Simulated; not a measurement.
# Ni3Sb, HSE06: a self-consistent calculation at fixed positions

Program: an electronic-structure code (development build), plane waves with its own PAW datasets. The cell is a known structure type with other elements put in, at an estimated volume. It was generated, and needn't be a real material.

## Input

Lengths are in Å, energies in eV and positions fractional. Keys for the starting density, mixing and convergence are left out.

```yaml
crystal:
  lattice:
    - [3.787188, 0.0, 0.0]
    - [0.0, 3.787188, 0.0]
    - [0.0, 0.0, 3.787188]
  atoms:
    - { symbol: Ni, position: [0.0, 0.5, 0.5] }
    - { symbol: Ni, position: [0.5, 0.0, 0.5] }
    - { symbol: Ni, position: [0.5, 0.5, 0.0] }
    - { symbol: Sb, position: [0.0, 0.0, 0.0] }
kpoints:
  mp_grid: { grid: [3, 3, 3], shift: [0, 0, 0] }
magnetization:
  spin_polarized: false
scf:
  occupations: { method: fermi_dirac, width: 0.0597 }
hamiltonian:
  pseudopotentials: { kind: paw }
  xc: hse06
basis:
  ecutwfc: 420
```

## Result

The hybrid ran on the mesh above. Its free energy and density were then corrected to a 5×5×5 mesh, by adding the change that a PBE run showed between the two meshes.

- Free energy: -24002.1185 eV per cell, -6000.5296 eV per atom (its zero depends on the PAW datasets)
- Valence electrons: 69
- k-points at the start of the run: 4
- Spin: not polarised

Electrons near each atom are the smooth valence density's integral over a sphere (radii in Å: Ni 1.38, Sb 1.40). The spheres may overlap, only waves up to 11 Å⁻¹ are summed, and the values aren't ionic charges.

| Atom | Electrons |
|---|---|
| Ni 1 | 17.76 |
| Ni 2 | 17.76 |
| Ni 3 | 17.76 |
| Sb 4 | 13.28 |

Long-wave Fourier components of the smooth valence density, as its integral over the cell times exp(-iG·r), in electrons:

| h k l | d, Å | Re | Im |
|---|---|---|---|
| 0 0 1 | 3.787 | -4.65 | 0.00 |
| 0 1 0 | 3.787 | -4.65 | 0.00 |
| 1 0 0 | 3.787 | -4.65 | 0.00 |
| 0 1 1 | 2.678 | -4.88 | 0.00 |
| 0 1 -1 | 2.678 | -4.88 | 0.00 |
| 1 0 1 | 2.678 | -4.88 | 0.00 |
| 1 0 -1 | 2.678 | -4.88 | 0.00 |
| 1 1 0 | 2.678 | -4.88 | 0.00 |
| 1 -1 0 | 2.678 | -4.88 | 0.00 |
| 1 1 1 | 2.187 | 40.4 | 0.00 |
| 1 1 -1 | 2.187 | 40.4 | 0.00 |
| 1 -1 1 | 2.187 | 40.4 | 0.00 |
| 1 -1 -1 | 2.187 | 40.4 | 0.00 |
| 0 0 2 | 1.894 | 35.6 | 0.00 |

This state isn't known to be the ground state.
